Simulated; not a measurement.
# O4Sm4Te2, PBE: a self-consistent calculation at fixed positions

Program: an electronic-structure code (development build), plane waves with its own PAW datasets. The cell is strained, with displaced atoms. It was generated, and needn't be a real material.

## Input

Lengths are in Å, energies in eV and positions fractional. Keys for the starting density, mixing and convergence are left out.

```yaml
crystal:
  lattice:
    - [-2.013454, 2.013529, 6.374694]
    - [4.027568, -8.0e-05, 0.000234]
    - [-0.000161, 8.056106, -0.000679]
  atoms:
    - { symbol: O, position: [0.483983, 0.737971, 0.872906] }
    - { symbol: O, position: [0.516257, 0.792898, 0.366084] }
    - { symbol: O, position: [0.49614, 0.275263, 0.633078] }
    - { symbol: O, position: [0.478627, 0.268114, 0.133055] }
    - { symbol: Sm, position: [0.666853, 0.307167, 0.329866] }
    - { symbol: Sm, position: [0.680289, 0.332594, 0.829178] }
    - { symbol: Sm, position: [0.327606, 0.633442, 0.14978] }
    - { symbol: Sm, position: [0.313483, 0.657091, 0.670995] }
    - { symbol: Te, position: [0.014034, 0.010867, 0.022966] }
    - { symbol: Te, position: [0.983699, 0.973903, 0.495309] }
kpoints:
  mp_grid: { grid: [3, 5, 3], shift: [0.5, 0.5, 0.5] }
magnetization:
  spin_polarized: false
scf:
  occupations: { method: fermi_dirac }
  lower_state_search: "off"
hamiltonian:
  pseudopotentials: { kind: paw }
  xc: pbe
basis:
  ecutwfc: 420
```

## Result

- Free energy: -49207.0033 eV per cell, -4920.7003 eV per atom (its zero depends on the PAW datasets)
- Energy extrapolated to zero smearing: -49205.5358 eV per cell
- Valence electrons: 120
- k-points at the start of the run: 23
- Spin: not polarised

Electrons near each atom are the smooth valence density's integral over a sphere (radii in Å: O 0.95, Sm 1.40, Te 1.40). The spheres may overlap, only waves up to 11 Å⁻¹ are summed, and the values aren't ionic charges.

| Atom | Electrons |
|---|---|
| O 1 | 5.72 |
| O 2 | 5.72 |
| O 3 | 5.68 |
| O 4 | 5.73 |
| Sm 5 | 13.90 |
| Sm 6 | 13.71 |
| Sm 7 | 13.96 |
| Sm 8 | 13.74 |
| Te 9 | 14.16 |
| Te 10 | 14.13 |

Long-wave Fourier components of the smooth valence density, as its integral over the cell times exp(-iG·r), in electrons:

| h k l | d, Å | Re | Im |
|---|---|---|---|
| 0 0 1 | 7.682 | 1.56 | -1.69 |
| 1 0 0 | 6.375 | -18.8 | -1.15 |
| 1 0 1 | 5.847 | 0.08 | -5.60 |
| 1 0 -1 | 4.309 | -1.77 | -3.41 |
| 0 0 2 | 3.841 | 0.05 | -3.73 |
| 1 0 2 | 3.841 | -1.06 | -4.37 |
| 0 1 0 | 3.841 | 0.29 | -1.42 |
| 1 -1 0 | 3.840 | 1.61 | 1.17 |
| 1 -1 1 | 3.567 | 2.33 | -1.02 |
| 0 1 1 | 3.567 | -4.94 | -5.45 |
| 2 0 1 | 3.319 | -1.84 | -4.39 |
| 0 1 -1 | 3.317 | -1.02 | 2.39 |
| 1 -1 -1 | 3.317 | 0.70 | 4.96 |
| 2 0 0 | 3.188 | 15.8 | 0.92 |

This state isn't known to be the ground state.
